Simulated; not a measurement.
# SnMg2, a composed functional: a self-consistent calculation at fixed positions

Program: an electronic-structure code (development build), plane waves with its own PAW datasets. The cell is a slab in vacuum. It was generated, and needn't be a real material.

## Input

Lengths are in Å, energies in eV and positions fractional. Keys for the starting density, mixing and convergence are left out.

```yaml
crystal:
  lattice:
    - [4.693918, 0.0, 0.0]
    - [0.020135, -6.662804, 0.0]
    - [0.0, 0.0, 14.050158]
  atoms:
    - { symbol: Sn, position: [0.229267, 0.282882, 0.063156] }
    - { symbol: Mg, position: [0.733591, 0.530726, 0.079276] }
    - { symbol: Mg, position: [0.733578, 0.03036, 0.071798] }
kpoints:
  mp_grid: { grid: [4, 3, 1], shift: [0.0, 0.5, 0.0] }
magnetization:
  spin_polarized: false
scf:
  occupations: { method: fermi_dirac, width: 0.1191 }
  lower_state_search: "off"
hamiltonian:
  pseudopotentials: { kind: paw }
  xc: { exchange: r2scan, correlation: pbe }
basis:
  ecutwfc: 500
```

## Result

- Free energy: -9888.5398 eV per cell, -3296.1799 eV per atom (its zero depends on the PAW datasets)
- Energy extrapolated to zero smearing: -9888.4574 eV per cell
- Valence electrons: 34
- k-points at the start of the run: 7
- Spin: not polarised

Electrons near each atom are the smooth valence density's integral over a sphere (radii in Å: Sn 1.40, Mg 1.40). The spheres may overlap, only waves up to 11 Å⁻¹ are summed, and the values aren't ionic charges.

| Atom | Electrons |
|---|---|
| Sn 1 | 12.21 |
| Mg 2 | 8.71 |
| Mg 3 | 8.71 |

Long-wave Fourier components of the smooth valence density, as its integral over the cell times exp(-iG·r), in electrons:

| h k l | d, Å | Re | Im |
|---|---|---|---|
| 0 0 1 | 14.050 | 29.9 | -14.2 |
| 0 0 2 | 7.025 | 19.4 | -23.7 |
| 0 1 0 | 6.663 | -2.54 | -12.1 |
| 0 1 1 | 6.020 | -6.56 | -9.59 |
| 0 1 -1 | 6.020 | 2.37 | -12.2 |
| 0 1 2 | 4.834 | -8.60 | -5.67 |
| 0 1 -2 | 4.834 | 6.65 | -9.80 |
| 1 0 0 | 4.694 | -0.26 | 5.44 |
| 0 0 3 | 4.683 | 6.51 | -26.7 |
| 1 0 1 | 4.452 | 3.05 | 4.78 |
| 1 0 -1 | 4.452 | -3.45 | 4.33 |
| 1 0 2 | 3.903 | 5.55 | 2.52 |
| 1 0 -2 | 3.903 | -5.61 | 1.76 |
| 1 1 0 | 3.843 | -9.66 | 0.74 |

This state isn't known to be the ground state.
